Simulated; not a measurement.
# Cd2Tl2S4Lu3N3, r2SCAN: a self-consistent calculation at fixed positions

Program: an electronic-structure code (development build), plane waves with its own PAW datasets. The cell is a stack of two films. It was generated, and needn't be a real material.

## Input

Lengths are in Å, energies in eV and positions fractional. Keys for the starting density, mixing and convergence are left out.

```yaml
crystal:
  lattice:
    - [3.456734, -0.042895, -0.02873]
    - [1.691218, 2.965711, 0.081013]
    - [-0.187717, 0.719584, 23.393486]
  atoms:
    - { symbol: Cd, position: [0.790245, 0.147075, 0.291993] }
    - { symbol: Cd, position: [0.744647, 0.281171, 0.607864] }
    - { symbol: Tl, position: [0.727508, 0.26718, 0.111323] }
    - { symbol: Tl, position: [0.796899, 0.166616, 0.435203] }
    - { symbol: S, position: [0.129839, 0.455428, 0.040759] }
    - { symbol: S, position: [0.081104, 0.596755, 0.370591] }
    - { symbol: S, position: [0.426588, 0.784583, 0.210923] }
    - { symbol: S, position: [0.371071, 0.965414, 0.524985] }
    - { symbol: Lu, position: [0.970678, 0.296662, 0.719822] }
    - { symbol: Lu, position: [0.311454, 0.682154, 0.826463] }
    - { symbol: Lu, position: [0.515663, 0.998514, 0.956551] }
    - { symbol: "N", position: [0.275545, 0.607447, 0.673797] }
    - { symbol: "N", position: [0.646301, 0.947963, 0.789214] }
    - { symbol: "N", position: [0.980435, 0.273054, 0.903054] }
kpoints:
  mp_grid: { grid: [6, 6, 1], shift: [0.5, 0.5, 0.0] }
magnetization:
  spin_polarized: false
scf:
  occupations: { method: fermi_dirac }
  lower_state_search: "off"
hamiltonian:
  pseudopotentials: { kind: paw }
  xc: r2scan
basis:
  ecutwfc: 500
```

## Result

- Free energy: -88470.5849 eV per cell, -6319.3275 eV per atom (its zero depends on the PAW datasets)
- Energy extrapolated to zero smearing: -88470.5200 eV per cell
- Valence electrons: 180
- k-points at the start of the run: 18
- Spin: not polarised

Electrons near each atom are the smooth valence density's integral over a sphere (radii in Å: Cd 1.40, Tl 1.40, S 1.32, Lu 1.40, N 1.02). The spheres may overlap, only waves up to 11 Å⁻¹ are summed, and the values aren't ionic charges.

| Atom | Electrons |
|---|---|
| Cd 1 | 18.75 |
| Cd 2 | 18.74 |
| Tl 3 | 11.46 |
| Tl 4 | 11.50 |
| S 5 | 5.65 |
| S 6 | 5.65 |
| S 7 | 5.20 |
| S 8 | 5.28 |
| Lu 9 | 23.20 |
| Lu 10 | 23.32 |
| Lu 11 | 23.20 |
| N 12 | 4.90 |
| N 13 | 5.04 |
| N 14 | 4.86 |

Long-wave Fourier components of the smooth valence density, as its integral over the cell times exp(-iG·r), in electrons:

| h k l | d, Å | Re | Im |
|---|---|---|---|
| 0 0 1 | 23.357 | 8.32 | 34.4 |
| 0 0 2 | 11.678 | -18.1 | 12.4 |
| 0 0 3 | 7.785 | 16.8 | 2.98 |
| 0 0 4 | 5.839 | 2.52 | -1.58 |
| 0 0 5 | 4.671 | -1.75 | 3.24 |
| 0 0 6 | 3.893 | -7.91 | 34.3 |
| 0 0 7 | 3.337 | 23.6 | 19.6 |
| 1 0 0 | 3.022 | -1.86 | 22.4 |
| 1 0 -1 | 3.014 | -41.5 | -19.7 |
| 0 1 0 | 2.982 | 11.8 | -33.6 |
| 0 1 1 | 2.982 | 4.38 | 4.19 |
| 1 0 1 | 2.980 | -2.08 | -15.9 |
| 1 1 0 | 2.959 | 32.6 | -10.2 |
| 1 0 -2 | 2.958 | -39.4 | 12.4 |

This state isn't known to be the ground state.
